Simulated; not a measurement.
# Ge8Pd2, PBEsol: a self-consistent calculation at fixed positions

Program: an electronic-structure code (development build), plane waves with its own PAW datasets. The cell is a known structure type with other elements put in, then strained and with its atoms displaced. It was generated, and needn't be a real material.

## Input

Lengths are in Å, energies in eV and positions fractional. Keys for the starting density, mixing and convergence are left out.

```yaml
crystal:
  lattice:
    - [-5.915153, -0.008038, 0.016876]
    - [-0.008075, -5.757355, -0.189883]
    - [-0.010975, 3.046827, 5.073211]
  atoms:
    - { symbol: Ge, position: [0.840798, 0.796598, 0.255438] }
    - { symbol: Ge, position: [0.191708, 0.46178, 0.272754] }
    - { symbol: Ge, position: [0.683095, 0.284246, 0.253018] }
    - { symbol: Ge, position: [0.347485, 0.984132, 0.277951] }
    - { symbol: Pd, position: [0.006934, 0.020653, 0.995667] }
    - { symbol: Pd, position: [0.491094, 0.489219, 0.996601] }
    - { symbol: Ge, position: [0.680701, 0.71436, 0.773228] }
    - { symbol: Ge, position: [0.345884, 0.03501, 0.703679] }
    - { symbol: Ge, position: [0.830278, 0.235507, 0.781978] }
    - { symbol: Ge, position: [0.174216, 0.516794, 0.721045] }
kpoints:
  mp_grid: { grid: [3, 4, 4], shift: [0.0, 0.0, 0.5] }
magnetization:
  spin_polarized: false
scf:
  occupations: { method: fermi_dirac }
  lower_state_search: "off"
hamiltonian:
  pseudopotentials: { kind: paw }
  xc: pbesol
basis:
  ecutwfc: 420
```

## Result

- Free energy: -47841.1751 eV per cell, -4784.1175 eV per atom (its zero depends on the PAW datasets)
- Energy extrapolated to zero smearing: -47841.1091 eV per cell
- Valence electrons: 148
- k-points at the start of the run: 24
- Spin: not polarised

Electrons near each atom are the smooth valence density's integral over a sphere (radii in Å: Ge 1.40, Pd 1.40). The spheres may overlap, only waves up to 11 Å⁻¹ are summed, and the values aren't ionic charges.

| Atom | Electrons |
|---|---|
| Ge 1 | 12.84 |
| Ge 2 | 13.07 |
| Ge 3 | 13.01 |
| Ge 4 | 13.03 |
| Pd 5 | 17.75 |
| Pd 6 | 17.82 |
| Ge 7 | 12.94 |
| Ge 8 | 13.04 |
| Ge 9 | 13.08 |
| Ge 10 | 12.94 |

Long-wave Fourier components of the smooth valence density, as its integral over the cell times exp(-iG·r), in electrons:

| h k l | d, Å | Re | Im |
|---|---|---|---|
| 1 0 0 | 5.915 | -1.63 | -0.70 |
| 0 1 -1 | 5.126 | -1.55 | -0.05 |
| 0 0 1 | 4.970 | 24.4 | 0.00 |
| 0 1 0 | 4.838 | -0.68 | -6.42 |
| 1 -1 1 | 3.874 | 16.1 | 3.21 |
| 1 1 -1 | 3.873 | 14.6 | -0.37 |
| 1 0 1 | 3.816 | 0.97 | 9.33 |
| 1 0 -1 | 3.794 | 2.39 | 8.20 |
| 1 1 0 | 3.755 | 8.30 | 0.96 |
| 1 -1 0 | 3.735 | 11.8 | 1.49 |
| 2 0 0 | 2.958 | -18.0 | 6.40 |
| 0 1 -2 | 2.957 | 1.09 | 1.00 |
| 0 2 -1 | 2.874 | -14.3 | -1.31 |
| 0 1 1 | 2.791 | -1.83 | -4.70 |

This state isn't known to be the ground state.
